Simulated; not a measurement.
# Ni4Mn11N4, PBE +U: a self-consistent calculation at fixed positions

Program: an electronic-structure code (development build), plane waves with its own PAW datasets. The cell is a crystal's, with a point defect. It was generated, and needn't be a real material. It carries a charge of +2 e.

## Input

Lengths are in Å, energies in eV and positions fractional. Keys for the starting density, mixing and convergence are left out.

```yaml
crystal:
  lattice:
    - [3.915938, 4.076119, -3.964733]
    - [-3.814765, 3.89627, 3.886057]
    - [3.887902, 0.011249, 3.947946]
  atoms:
    - { symbol: Ni, position: [0.991831, 0.998259, 0.001214] }
    - { symbol: Ni, position: [0.504477, 0.506574, 0.008082] }
    - { symbol: Ni, position: [0.751396, 0.252759, 0.497962] }
    - { symbol: Ni, position: [0.259525, 0.758114, 0.491511] }
    - { symbol: Mn, position: [0.377107, 0.122707, 0.750324] }
    - { symbol: Mn, position: [0.119738, 0.366078, 0.252281] }
    - { symbol: Mn, position: [0.621991, 0.879153, 0.246433] }
    - { symbol: Mn, position: [0.010206, 0.008064, 0.512881] }
    - { symbol: Mn, position: [0.510829, 0.505525, 0.492691] }
    - { symbol: Mn, position: [0.744957, 0.253252, 0.996747] }
    - { symbol: Mn, position: [0.254591, 0.754732, 0.990845] }
    - { symbol: Mn, position: [0.368931, 0.124073, 0.252325] }
    - { symbol: Mn, position: [0.869754, 0.622982, 0.248561] }
    - { symbol: Mn, position: [0.123114, 0.377768, 0.756824] }
    - { symbol: Mn, position: [0.625206, 0.87473, 0.74252] }
    - { symbol: "N", position: [0.244466, 0.251781, 0.492716] }
    - { symbol: "N", position: [0.747719, 0.743824, 0.500061] }
    - { symbol: "N", position: [0.502074, 0.997792, 0.00753] }
    - { symbol: "N", position: [0.999858, 0.503081, 0.002208] }
kpoints:
  mp_grid: { grid: [3, 3, 3], shift: [0.0, 0.5, 0.0] }
magnetization:
  spin_polarized: false
scf:
  occupations: { method: fermi_dirac }
  lower_state_search: "off"
hamiltonian:
  pseudopotentials: { kind: paw }
  xc: pbe
  hubbard:
    projectors: all-electron-ortho-atomic
    sites:
      - { species: Mn, l: d, u_eff: 1.64 }
      - { species: Ni, l: d, u_eff: 2.57 }
total_charge: 2
basis:
  ecutwfc: 420
```

## Result

- Free energy: -67776.7564 eV per cell, -3567.1977 eV per atom (its zero depends on the PAW datasets)
- Energy extrapolated to zero smearing: -67776.1475 eV per cell
- Valence electrons: 255
- k-points at the start of the run: 14
- Spin: not polarised

Electrons near each atom are the smooth valence density's integral over a sphere (radii in Å: Ni 1.38, Mn 1.40, N 1.02). The spheres may overlap, only waves up to 11 Å⁻¹ are summed, and the values aren't ionic charges.

| Atom | Electrons |
|---|---|
| Ni 1 | 17.29 |
| Ni 2 | 17.31 |
| Ni 3 | 17.31 |
| Ni 4 | 17.31 |
| Mn 5 | 14.63 |
| Mn 6 | 14.83 |
| Mn 7 | 14.85 |
| Mn 8 | 14.58 |
| Mn 9 | 14.62 |
| Mn 10 | 14.54 |
| Mn 11 | 14.57 |
| Mn 12 | 14.72 |
| Mn 13 | 14.62 |
| Mn 14 | 14.57 |
| Mn 15 | 14.61 |
| N 16 | 5.09 |
| N 17 | 4.93 |
| N 18 | 5.10 |
| N 19 | 4.91 |

Eigenvalues of the Hubbard occupation matrices (for one spin):

- Ni 1 3d: 0.84 0.86 0.89 0.91 0.93
- Ni 2 3d: 0.83 0.86 0.89 0.90 0.94
- Ni 3 3d: 0.84 0.86 0.89 0.91 0.93
- Ni 4 3d: 0.84 0.86 0.88 0.91 0.93
- Mn 5 3d: 0.49 0.49 0.58 0.60 0.72
- Mn 6 3d: 0.47 0.53 0.54 0.58 0.76
- Mn 7 3d: 0.48 0.54 0.55 0.57 0.75
- Mn 8 3d: 0.51 0.53 0.55 0.58 0.72
- Mn 9 3d: 0.52 0.52 0.55 0.57 0.71
- Mn 10 3d: 0.51 0.52 0.56 0.58 0.71
- Mn 11 3d: 0.52 0.53 0.54 0.58 0.71
- Mn 12 3d: 0.50 0.53 0.58 0.58 0.71
- Mn 13 3d: 0.51 0.53 0.54 0.56 0.73
- Mn 14 3d: 0.50 0.51 0.57 0.57 0.73
- Mn 15 3d: 0.51 0.52 0.57 0.58 0.71

Long-wave Fourier components of the smooth valence density, as the integral over the cell of the density times exp(-iG·r), in electrons:

| h k l | d, Å | Re | Im |
|---|---|---|---|
| 1 0 0 | 6.558 | -11.1 | -7.82 |
| 0 1 0 | 6.359 | 10.8 | -9.34 |
| 0 0 1 | 5.540 | 0.04 | -14.2 |
| 1 -1 0 | 5.506 | -0.32 | 12.9 |
| 1 0 -1 | 4.244 | -7.57 | 7.30 |
| 1 0 1 | 4.220 | 8.88 | -5.47 |
| 0 1 1 | 4.203 | 6.77 | 10.8 |
| 0 1 -1 | 4.152 | -8.39 | -9.04 |
| 1 1 0 | 3.985 | 9.07 | -7.67 |
| 1 -1 -1 | 3.936 | 9.36 | 2.13 |
| 1 -1 1 | 3.876 | -14.0 | -0.58 |
| 2 -1 0 | 3.376 | -4.97 | 9.47 |
| 1 -2 0 | 3.294 | 6.50 | -6.69 |
| 2 0 0 | 3.279 | -0.03 | -11.6 |

This state isn't known to be the ground state. Spin polarisation was switched off, and a magnetic state may lie much lower.
